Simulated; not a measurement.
# CuS, PBE: a self-consistent calculation at fixed positions

Program: an electronic-structure code (development build), plane waves with its own PAW datasets. The cell is a known structure type with other elements put in, at an estimated volume. It was generated, and needn't be a real material.

## Input

Lengths are in Å, energies in eV and positions fractional. Keys for the starting density, mixing and convergence are left out.

```yaml
crystal:
  lattice:
    - [0.0, 2.442535, 2.442535]
    - [2.442535, 0.0, 2.442535]
    - [2.442535, 2.442535, 0.0]
  atoms:
    - { symbol: Cu, position: [0.0, 0.0, 0.0] }
    - { symbol: S, position: [0.5, 0.5, 0.5] }
kpoints:
  mp_grid: { grid: [6, 6, 6], shift: [0.0, 0.0, 0.0] }
magnetization:
  spin_polarized: false
scf:
  occupations: { method: fermi_dirac, width: 0.0143 }
  lower_state_search: "off"
hamiltonian:
  pseudopotentials: { kind: paw }
  xc: pbe
basis:
  ecutwfc: 420
```

## Result

- Free energy: -7527.3534 eV per cell, -3763.6767 eV per atom (its zero depends on the PAW datasets)
- Energy extrapolated to zero smearing: -7527.3534 eV per cell
- Valence electrons: 25
- k-points at the start of the run: 16
- Spin: not polarised

Electrons near each atom are the smooth valence density's integral over a sphere (radii in Å: Cu 1.40, S 1.32). The spheres may overlap, only waves up to 11 Å⁻¹ are summed, and the values aren't ionic charges.

| Atom | Electrons |
|---|---|
| Cu 1 | 18.55 |
| S 2 | 5.44 |

Long-wave Fourier components of the smooth valence density, as its integral over the cell times exp(-iG·r), in electrons:

| h k l | d, Å | Re | Im |
|---|---|---|---|
| 0 0 1 | 2.820 | 11.8 | 0.00 |
| 0 1 0 | 2.820 | 11.8 | 0.00 |
| 1 0 0 | 2.820 | 11.8 | 0.00 |
| 1 1 1 | 2.820 | 11.8 | 0.00 |
| 0 1 1 | 2.442 | 14.7 | 0.00 |
| 1 0 1 | 2.442 | 14.7 | 0.00 |
| 1 1 0 | 2.442 | 14.7 | 0.00 |
| 0 1 -1 | 1.727 | 10.3 | 0.00 |
| 1 0 -1 | 1.727 | 10.3 | 0.00 |
| 1 1 2 | 1.727 | 10.3 | 0.00 |
| 1 2 1 | 1.727 | 10.3 | 0.00 |
| 1 -1 0 | 1.727 | 10.3 | 0.00 |
| 2 1 1 | 1.727 | 10.3 | 0.00 |
| 0 1 2 | 1.473 | 8.48 | 0.00 |

This state isn't known to be the ground state.
